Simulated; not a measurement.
# Cd2C2O6, PBE: a self-consistent calculation at fixed positions

Program: an electronic-structure code (development build), plane waves with its own PAW datasets. The cell is strained, with displaced atoms. It was generated, and needn't be a real material.

## Input

Lengths are in Å, energies in eV and positions fractional. Keys for the starting density, mixing and convergence are left out.

```yaml
crystal:
  lattice:
    - [2.465451, 4.12943, 0.031874]
    - [-2.420617, 4.103544, 0.100692]
    - [-2.511535, 1.44371, 5.356321]
  atoms:
    - { symbol: Cd, position: [0.00773, 0.998026, 0.004007] }
    - { symbol: Cd, position: [0.50023, 0.003986, 0.496639] }
    - { symbol: C, position: [0.242609, 0.503079, 0.750671] }
    - { symbol: C, position: [0.753056, 0.494889, 0.247183] }
    - { symbol: O, position: [0.509536, 0.235414, 0.752348] }
    - { symbol: O, position: [0.252543, 0.756015, 0.750631] }
    - { symbol: O, position: [0.988673, 0.497222, 0.749251] }
    - { symbol: O, position: [0.49679, 0.759465, 0.248969] }
    - { symbol: O, position: [0.751065, 0.235335, 0.249717] }
    - { symbol: O, position: [0.011813, 0.495809, 0.253586] }
kpoints:
  mp_grid: { grid: [5, 5, 4], shift: [0.5, 0.0, 0.0] }
magnetization:
  spin_polarized: false
scf:
  occupations: { method: fermi_dirac }
  lower_state_search: "off"
hamiltonian:
  pseudopotentials: { kind: paw }
  xc: pbe
basis:
  ecutwfc: 420
```

## Result

- Free energy: -20413.1759 eV per cell, -2041.3176 eV per atom (its zero depends on the PAW datasets)
- Energy extrapolated to zero smearing: -20413.1759 eV per cell
- Valence electrons: 84
- k-points at the start of the run: 51
- Spin: not polarised

Electrons near each atom are the smooth valence density's integral over a sphere (radii in Å: Cd 1.40, C 1.06, O 0.95). The spheres may overlap, only waves up to 11 Å⁻¹ are summed, and the values aren't ionic charges.

| Atom | Electrons |
|---|---|
| Cd 1 | 18.78 |
| Cd 2 | 18.79 |
| C 3 | 6.38 |
| C 4 | 6.39 |
| O 5 | 5.96 |
| O 6 | 6.07 |
| O 7 | 6.08 |
| O 8 | 6.00 |
| O 9 | 6.07 |
| O 10 | 6.06 |

Long-wave Fourier components of the smooth valence density, as its integral over the cell times exp(-iG·r), in electrons:

| h k l | d, Å | Re | Im |
|---|---|---|---|
| 0 0 1 | 5.296 | 0.06 | -0.78 |
| 0 1 1 | 4.083 | -0.05 | -0.28 |
| 1 0 0 | 4.072 | 0.04 | -0.55 |
| 1 1 0 | 3.953 | -0.40 | -0.19 |
| 1 0 -1 | 3.741 | 16.3 | -0.62 |
| 1 1 1 | 3.703 | 16.9 | -1.03 |
| 0 1 0 | 3.638 | 16.7 | -0.41 |
| 0 1 2 | 2.940 | 38.2 | -0.18 |
| 1 0 1 | 2.881 | 37.5 | -0.73 |
| 1 1 -1 | 2.813 | 37.0 | -0.73 |
| 0 0 2 | 2.648 | -3.59 | 0.08 |
| 1 1 2 | 2.555 | 0.00 | -1.32 |
| 1 0 -2 | 2.549 | -0.19 | 0.32 |
| 0 1 -1 | 2.481 | 0.24 | 1.05 |

This state isn't known to be the ground state.
